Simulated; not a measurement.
# SbSc, a composed functional: a self-consistent calculation at fixed positions

Program: an electronic-structure code (development build), plane waves with its own PAW datasets. The cell is a known structure type with other elements put in, at an estimated volume, with no exact symmetry. It was generated, and needn't be a real material.

## Input

Lengths are in Å, energies in eV and positions fractional. Keys for the starting density, mixing and convergence are left out.

```yaml
crystal:
  lattice:
    - [1.96992158, 3.56191908, 0.0274647]
    - [-2.07184558, 3.62076503, 0.01845405]
    - [0.04206003, -2.37043759, 3.64226119]
  atoms:
    - { symbol: Sb, position: [0.986082, 0.950393, 0.956504] }
    - { symbol: Sc, position: [0.473103, 0.443994, 0.415572] }
kpoints:
  mp_grid: { grid: [5, 5, 5], shift: [0.5, 0.5, 0.0] }
magnetization:
  spin_polarized: false
scf:
  occupations: { method: fermi_dirac, width: 0.0161 }
  lower_state_search: "off"
hamiltonian:
  pseudopotentials: { kind: paw }
  xc: { exchange: { slater: 0.9, b88: 0.1 }, correlation: pbe }
basis:
  ecutwfc: 420
```

## Result

- Free energy: -8376.6628 eV per cell, -4188.3314 eV per atom (its zero depends on the PAW datasets)
- Energy extrapolated to zero smearing: -8376.6625 eV per cell
- Valence electrons: 26
- k-points at the start of the run: 63
- Spin: not polarised

Electrons near each atom are the smooth valence density's integral over a sphere (radii in Å: Sb 1.40, Sc 1.40). The spheres may overlap, only waves up to 11 Å⁻¹ are summed, and the values aren't ionic charges.

| Atom | Electrons |
|---|---|
| Sb 1 | 13.23 |
| Sc 2 | 9.42 |

Long-wave Fourier components of the smooth valence density, as the integral over the cell of the density times exp(-iG·r), in electrons:

| h k l | d, Å | Re | Im |
|---|---|---|---|
| 0 0 1 | 3.657 | 3.71 | -0.90 |
| 1 1 -1 | 3.399 | 2.83 | 1.31 |
| 0 1 0 | 3.393 | 2.87 | 0.62 |
| 1 0 0 | 3.326 | 2.93 | -0.31 |
| 1 1 0 | 3.022 | 13.7 | 6.59 |
| 0 1 -1 | 2.986 | 14.9 | -0.77 |
| 1 0 -1 | 2.924 | 14.2 | -3.75 |
| 0 1 1 | 2.176 | 8.23 | 7.04 |
| 1 1 -2 | 2.166 | 10.2 | -3.24 |
| 1 0 1 | 2.165 | 9.44 | 5.17 |
| 1 2 -1 | 2.086 | 9.62 | 4.05 |
| 2 1 -1 | 2.034 | 9.93 | 1.92 |
| 1 -1 0 | 2.020 | 9.79 | -2.06 |
| 1 1 1 | 1.883 | 2.34 | 0.06 |

This state isn't known to be the ground state.
